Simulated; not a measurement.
# Ba2PdO3, a composed functional: a self-consistent calculation at fixed positions

Program: an electronic-structure code (development build), plane waves with its own PAW datasets. The cell is strained, with displaced atoms. It was generated, and needn't be a real material.

## Input

Lengths are in Å, energies in eV and positions fractional. Keys for the starting density, mixing and convergence are left out.

```yaml
crystal:
  lattice:
    - [0.00082, 0.068326, 3.874032]
    - [0.047805, -4.165185, -0.072669]
    - [6.656688, 1.970308, -1.899256]
  atoms:
    - { symbol: Ba, position: [0.354013, 0.33285, 0.702858] }
    - { symbol: Ba, position: [0.641253, 0.629572, 0.307392] }
    - { symbol: Pd, position: [0.975583, 0.026826, 0.009666] }
    - { symbol: O, position: [0.988751, 0.538144, 0.975971] }
    - { symbol: O, position: [0.119891, 0.120859, 0.307105] }
    - { symbol: O, position: [0.85301, 0.854999, 0.705805] }
kpoints:
  mp_grid: { grid: [5, 5, 3], shift: [0.5, 0.5, 0.0] }
magnetization:
  spin_polarized: false
scf:
  occupations: { method: fermi_dirac, width: 0.0117 }
  lower_state_search: "off"
hamiltonian:
  pseudopotentials: { kind: paw }
  xc: { exchange: { rpw86: 0.15, rpbe: 0.85 }, correlation: lyp }
basis:
  ecutwfc: 420
```

## Result

- Free energy: -20621.3167 eV per cell, -3436.8861 eV per atom (its zero depends on the PAW datasets)
- Energy extrapolated to zero smearing: -20621.3167 eV per cell
- Valence electrons: 56
- k-points at the start of the run: 38
- Spin: not polarised

Electrons near each atom are the smooth valence density's integral over a sphere (radii in Å: Ba 1.40, Pd 1.40, O 0.95). The spheres may overlap, only waves up to 11 Å⁻¹ are summed, and the values aren't ionic charges.

| Atom | Electrons |
|---|---|
| Ba 1 | 7.44 |
| Ba 2 | 7.41 |
| Pd 3 | 17.54 |
| O 4 | 5.65 |
| O 5 | 5.65 |
| O 6 | 5.64 |

Long-wave Fourier components of the smooth valence density, as its integral over the cell times exp(-iG·r), in electrons:

| h k l | d, Å | Re | Im |
|---|---|---|---|
| 0 0 1 | 6.680 | 13.4 | 0.24 |
| 0 1 0 | 4.000 | 9.40 | -1.34 |
| 0 1 -1 | 3.948 | 8.19 | 0.23 |
| 1 0 0 | 3.720 | 19.0 | 2.88 |
| 1 0 -1 | 3.718 | 17.8 | 2.81 |
| 0 0 2 | 3.340 | 2.59 | 0.92 |
| 0 1 1 | 3.077 | 5.27 | -2.03 |
| 0 1 -2 | 3.006 | 5.45 | 1.60 |
| 1 0 1 | 2.924 | 13.5 | 1.54 |
| 1 0 -2 | 2.921 | 12.8 | 1.10 |
| 1 -1 0 | 2.886 | 21.7 | 1.65 |
| 1 1 -1 | 2.787 | 20.9 | 4.52 |
| 1 -1 -1 | 2.664 | 0.98 | 3.27 |
| 1 -1 1 | 2.635 | 2.01 | 1.13 |

This state isn't known to be the ground state.
